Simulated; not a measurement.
# Tb2Ga2, r2SCAN: a self-consistent calculation at fixed positions

Program: an electronic-structure code (development build), plane waves with its own PAW datasets. The cell matches entry 1523362 of the Crystallography Open Database, at 1.035 times its volume per atom.

## Input

Lengths are in Å, energies in eV and positions fractional. Keys for the starting density, mixing and convergence are left out.

```yaml
crystal:
  lattice:
    - [2.19025242, 5.51356845, 0.0]
    - [2.19025242, -5.51356845, 0.0]
    - [0.0, 0.0, -4.1377055]
  atoms:
    - { symbol: Tb, position: [0.141, 0.859, 0.75] }
    - { symbol: Tb, position: [0.859, 0.141, 0.25] }
    - { symbol: Ga, position: [0.426, 0.574, 0.75] }
    - { symbol: Ga, position: [0.574, 0.426, 0.25] }
kpoints:
  mp_grid: { grid: [5, 5, 4], shift: [0.5, 0.5, 0.0] }
magnetization:
  spin_polarized: true
scf:
  occupations: { method: cold, width: 0.0217 }
hamiltonian:
  pseudopotentials: { kind: paw }
  xc: r2scan
basis:
  ecutwfc: 500
```

## Result

- Free energy: -27497.1762 eV per cell, -6874.2941 eV per atom (its zero depends on the PAW datasets)
- Energy extrapolated to zero smearing: -27497.1761 eV per cell
- Valence electrons: 64
- k-points at the start of the run: 51 (the crystal's symmetry wasn't imposed)
- Spin: collinear
- Total spin moment of the cell: about 13.0 μB

Electrons near each atom are the smooth valence density's integral over a sphere (radii in Å: Tb 1.40, Ga 1.40). The spheres may overlap, only waves up to 11 Å⁻¹ are summed, and the values aren't ionic charges. The spin moments are the program's own, from other spheres that don't overlap.

| Atom | Electrons | Spin moment, μB |
|---|---|---|
| Tb 1 | 16.64 | 6.16 |
| Tb 2 | 16.64 | 6.16 |
| Ga 3 | 12.17 | -0.04 |
| Ga 4 | 12.17 | -0.04 |

Long-wave Fourier components of the smooth valence density, as its integral over the cell times exp(-iG·r), in electrons:

| h k l | d, Å | Re | Im |
|---|---|---|---|
| 1 -1 0 | 5.514 | 7.48 | 0.00 |
| 0 1 0 | 4.071 | -1.16 | 0.00 |
| 1 0 0 | 4.071 | -1.16 | 0.00 |
| 1 -1 1 | 3.309 | 8.57 | 0.00 |
| 1 -1 -1 | 3.309 | -8.57 | 0.00 |
| 0 1 1 | 2.902 | -25.3 | 0.00 |
| 0 1 -1 | 2.902 | 25.3 | 0.00 |
| 1 0 1 | 2.902 | 25.3 | 0.00 |
| 1 0 -1 | 2.902 | -25.3 | 0.00 |
| 1 -2 0 | 2.816 | -22.3 | 0.00 |
| 2 -1 0 | 2.816 | -22.3 | 0.00 |
| 2 -2 0 | 2.757 | -24.7 | 0.00 |
| 1 -2 1 | 2.328 | 23.7 | 0.00 |
| 1 -2 -1 | 2.328 | -23.7 | 0.00 |

This state isn't known to be the ground state. An open f shell has many self-consistent states, and a run often ends in a higher one.
